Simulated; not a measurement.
# Pr4Ge6Li4, r2SCAN +U: a self-consistent calculation at fixed positions

Program: an electronic-structure code (development build), plane waves with its own PAW datasets. The cell matches entry 4328552 of the Crystallography Open Database, at 0.968 times its volume per atom.

## Input

Lengths are in Å, energies in eV and positions fractional. Keys for the starting density, mixing and convergence are left out.

```yaml
crystal:
  lattice:
    - [2.1975386, 9.26010877, 0.0]
    - [2.1975386, -9.26010877, 0.0]
    - [0.0, 0.0, -6.83644605]
  atoms:
    - { symbol: Pr, position: [0.44822, 0.55178, 0.75], spin: 2.0 }
    - { symbol: Pr, position: [0.55178, 0.44822, 0.25], spin: 2.0 }
    - { symbol: Pr, position: [0.65869, 0.34131, 0.75], spin: -2.0 }
    - { symbol: Pr, position: [0.34131, 0.65869, 0.25], spin: -2.0 }
    - { symbol: Ge, position: [0.06135, 0.93865, 0.93162], spin: 0.0 }
    - { symbol: Ge, position: [0.93865, 0.06135, 0.43162], spin: 0.0 }
    - { symbol: Ge, position: [0.93865, 0.06135, 0.06838], spin: 0.0 }
    - { symbol: Ge, position: [0.06135, 0.93865, 0.56838], spin: 0.0 }
    - { symbol: Ge, position: [0.28014, 0.71986, 0.75], spin: 0.0 }
    - { symbol: Ge, position: [0.71986, 0.28014, 0.25], spin: 0.0 }
    - { symbol: Li, position: [0.1904, 0.8096, 0.438], spin: 0.0 }
    - { symbol: Li, position: [0.8096, 0.1904, 0.938], spin: 0.0 }
    - { symbol: Li, position: [0.8096, 0.1904, 0.562], spin: 0.0 }
    - { symbol: Li, position: [0.1904, 0.8096, 0.062], spin: 0.0 }
kpoints:
  mp_grid: { grid: [4, 4, 3], shift: [0.5, 0.5, 0.0] }
magnetization:
  spin_polarized: true
scf:
  occupations: { method: fermi_dirac, width: 0.0217 }
hamiltonian:
  pseudopotentials: { kind: paw }
  xc: r2scan
  hubbard:
    projectors: all-electron-ortho-atomic
    sites: [{ species: Pr, l: f, u: 8.06, j: 0.55 }]
basis:
  ecutwfc: 500
```

## Result

- Free energy: -54442.7806 eV per cell, -3888.7700 eV per atom (its zero depends on the PAW datasets)
- Energy extrapolated to zero smearing: -54442.7794 eV per cell
- Valence electrons: 148
- k-points at the start of the run: 24 (the crystal's symmetry wasn't imposed)
- Spin: collinear
- Total spin moment of the cell: about 0.0 μB

Electrons near each atom are the smooth valence density's integral over a sphere (radii in Å: Pr 1.40, Ge 1.40, Li 1.40). The spheres may overlap, only waves up to 11 Å⁻¹ are summed, and the values aren't ionic charges. The spin moments are the program's own, from other spheres that don't overlap.

| Atom | Electrons | Spin moment, μB |
|---|---|---|
| Pr 1 | 10.40 | 2.03 |
| Pr 2 | 10.40 | 2.03 |
| Pr 3 | 10.38 | -2.04 |
| Pr 4 | 10.38 | -2.04 |
| Ge 5 | 13.19 | 0.00 |
| Ge 6 | 13.19 | 0.00 |
| Ge 7 | 13.19 | -0.01 |
| Ge 8 | 13.19 | -0.01 |
| Ge 9 | 13.06 | 0.01 |
| Ge 10 | 13.06 | 0.01 |
| Li 11 | 3.00 | 0.00 |
| Li 12 | 3.00 | 0.00 |
| Li 13 | 3.00 | 0.00 |
| Li 14 | 3.00 | 0.00 |

Long-wave Fourier components of the smooth valence density, as its integral over the cell times exp(-iG·r), in electrons:

| h k l | d, Å | Re | Im |
|---|---|---|---|
| 1 -1 0 | 9.260 | 14.2 | 0.00 |
| 1 -1 1 | 5.500 | 8.50 | 0.00 |
| 1 -1 -1 | 5.500 | -8.50 | 0.00 |
| 2 -2 0 | 4.630 | 12.3 | 0.00 |
| 1 0 0 | 4.276 | 16.9 | 0.00 |
| 0 1 0 | 4.276 | 16.9 | 0.00 |
| 2 -2 1 | 3.834 | 11.4 | 0.00 |
| 2 -2 -1 | 3.834 | -11.4 | 0.00 |
| 1 0 1 | 3.626 | 17.7 | 0.00 |
| 1 0 -1 | 3.626 | -17.7 | 0.00 |
| 0 1 1 | 3.626 | -17.7 | 0.00 |
| 0 1 -1 | 3.626 | 17.7 | 0.00 |
| 2 -1 0 | 3.580 | 27.0 | 0.00 |
| 1 -2 0 | 3.580 | 27.0 | 0.00 |

This state isn't known to be the ground state. An open f shell has many self-consistent states, and a run often ends in a higher one.
